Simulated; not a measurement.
# H4Co4B4, a composed functional: a self-consistent calculation at fixed positions

Program: an electronic-structure code (development build), plane waves with its own PAW datasets. The cell is a known structure type with other elements put in, then strained and with its atoms displaced. It was generated, and needn't be a real material.

## Input

Lengths are in Å, energies in eV and positions fractional. Keys for the starting density, mixing and convergence are left out.

```yaml
crystal:
  lattice:
    - [5.251201, 0.011013, 0.006553]
    - [0.00628, 2.92546, 0.022926]
    - [0.007604, 0.046649, 5.834932]
  atoms:
    - { symbol: H, position: [0.024822, 0.24394, 0.204683] }
    - { symbol: H, position: [0.474307, 0.664548, 0.642479] }
    - { symbol: H, position: [0.530539, 0.282778, 0.330269] }
    - { symbol: H, position: [0.979001, 0.738885, 0.808205] }
    - { symbol: Co, position: [0.118619, 0.288222, 0.570023] }
    - { symbol: Co, position: [0.359043, 0.780166, 0.03077] }
    - { symbol: Co, position: [0.626809, 0.29222, 0.918671] }
    - { symbol: Co, position: [0.832017, 0.712748, 0.432921] }
    - { symbol: B, position: [0.770751, 0.176482, 0.60649] }
    - { symbol: B, position: [0.749387, 0.808479, 0.126088] }
    - { symbol: B, position: [0.283128, 0.226315, 0.887451] }
    - { symbol: B, position: [0.235681, 0.833643, 0.384724] }
kpoints:
  mp_grid: { grid: [4, 6, 3], shift: [0.0, 0.0, 0.5] }
magnetization:
  spin_polarized: false
scf:
  occupations: { method: fermi_dirac }
  lower_state_search: "off"
hamiltonian:
  pseudopotentials: { kind: paw }
  xc: { exchange: r2scan, correlation: pbe }
basis:
  ecutwfc: 500
```

## Result

- Free energy: -21199.7343 eV per cell, -1766.6445 eV per atom (its zero depends on the PAW datasets)
- Energy extrapolated to zero smearing: -21199.6267 eV per cell
- Valence electrons: 84
- k-points at the start of the run: 38
- Spin: not polarised

Electrons near each atom are the smooth valence density's integral over a sphere (radii in Å: H 0.66, Co 1.39, B 1.15). The spheres may overlap, only waves up to 11 Å⁻¹ are summed, and the values aren't ionic charges.

| Atom | Electrons |
|---|---|
| H 1 | 0.50 |
| H 2 | 0.50 |
| H 3 | 0.48 |
| H 4 | 0.50 |
| Co 5 | 17.86 |
| Co 6 | 18.10 |
| Co 7 | 17.88 |
| Co 8 | 18.03 |
| B 9 | 3.54 |
| B 10 | 2.98 |
| B 11 | 4.01 |
| B 12 | 2.94 |

Long-wave Fourier components of the smooth valence density, as its integral over the cell times exp(-iG·r), in electrons:

| h k l | d, Å | Re | Im |
|---|---|---|---|
| 0 0 1 | 5.834 | 0.00 | 4.55 |
| 1 0 0 | 5.251 | -1.59 | 2.04 |
| 1 0 1 | 3.908 | -30.3 | -6.38 |
| 1 0 -1 | 3.898 | -34.7 | -2.96 |
| 0 1 0 | 2.925 | -5.16 | -0.09 |
| 0 0 2 | 2.917 | 33.7 | 5.71 |
| 0 1 1 | 2.632 | 22.5 | -1.11 |
| 2 0 0 | 2.626 | -9.87 | -1.34 |
| 0 1 -1 | 2.599 | -13.5 | 3.62 |
| 1 1 0 | 2.560 | -3.00 | -6.03 |
| 1 0 2 | 2.553 | -22.3 | -8.94 |
| 1 -1 0 | 2.551 | -1.38 | -2.29 |
| 1 0 -2 | 2.547 | 17.8 | 4.16 |
| 2 0 1 | 2.397 | 16.8 | 5.65 |

This state isn't known to be the ground state.
